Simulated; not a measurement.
# YBaFe2O5, r2SCAN: a self-consistent calculation at fixed positions

Program: an electronic-structure code (development build), plane waves with its own PAW datasets. The cell is strained, with displaced atoms. It was generated, and needn't be a real material.

## Input

Lengths are in Å, energies in eV and positions fractional. Keys for the starting density, mixing and convergence are left out.

```yaml
crystal:
  lattice:
    - [3.899797, 0.07928, 0.109677]
    - [0.07888, 3.90897, -0.047701]
    - [0.21095, -0.092212, 7.450954]
  atoms:
    - { symbol: "Y", position: [0.938017, 0.011666, 0.512072] }
    - { symbol: Ba, position: [0.979825, 0.010042, 0.007616] }
    - { symbol: Fe, position: [0.482098, 0.515346, 0.271289] }
    - { symbol: Fe, position: [0.505796, 0.499582, 0.748669] }
    - { symbol: O, position: [0.504933, 0.504553, 0.008742] }
    - { symbol: O, position: [0.508056, 0.033121, 0.335658] }
    - { symbol: O, position: [0.508125, 0.980583, 0.668511] }
    - { symbol: O, position: [0.966714, 0.481166, 0.313102] }
    - { symbol: O, position: [0.035838, 0.479167, 0.690178] }
kpoints:
  mp_grid: { grid: [5, 5, 3], shift: [0.0, 0.5, 0.0] }
magnetization:
  spin_polarized: false
scf:
  occupations: { method: cold, width: 0.0241 }
  lower_state_search: "off"
hamiltonian:
  pseudopotentials: { kind: paw }
  xc: r2scan
basis:
  ecutwfc: 500
```

## Result

- Free energy: -21643.9258 eV per cell, -2404.8806 eV per atom (its zero depends on the PAW datasets)
- Energy extrapolated to zero smearing: -21643.9255 eV per cell
- Valence electrons: 83
- k-points at the start of the run: 38
- Spin: not polarised

Electrons near each atom are the smooth valence density's integral over a sphere (radii in Å: Y 1.40, Ba 1.40, Fe 1.40, O 0.95). The spheres may overlap, only waves up to 11 Å⁻¹ are summed, and the values aren't ionic charges.

| Atom | Electrons |
|---|---|
| Y 1 | 9.19 |
| Ba 2 | 7.39 |
| Fe 3 | 16.14 |
| Fe 4 | 16.12 |
| O 5 | 5.70 |
| O 6 | 5.73 |
| O 7 | 5.77 |
| O 8 | 5.71 |
| O 9 | 5.72 |

Long-wave Fourier components of the smooth valence density, as the integral over the cell of the density times exp(-iG·r), in electrons:

| h k l | d, Å | Re | Im |
|---|---|---|---|
| 0 0 1 | 7.440 | -7.80 | 0.25 |
| 0 1 0 | 3.906 | -18.9 | -1.20 |
| 1 0 0 | 3.893 | -19.5 | 2.86 |
| 0 0 2 | 3.720 | -20.8 | 1.40 |
| 1 0 1 | 3.533 | -3.26 | -1.44 |
| 0 1 -1 | 3.496 | -6.11 | 0.42 |
| 0 1 1 | 3.421 | -6.31 | 1.28 |
| 1 0 -1 | 3.371 | -3.31 | -1.91 |
| 1 1 0 | 2.816 | 16.9 | 1.07 |
| 1 0 2 | 2.770 | 22.0 | -0.21 |
| 0 1 -2 | 2.730 | 25.4 | 2.77 |
| 1 -1 0 | 2.701 | 15.7 | 5.57 |
| 0 1 2 | 2.659 | 26.4 | -3.61 |
| 1 1 1 | 2.654 | 8.14 | -1.84 |

This state isn't known to be the ground state. Spin polarisation was switched off, and a magnetic state may lie much lower.
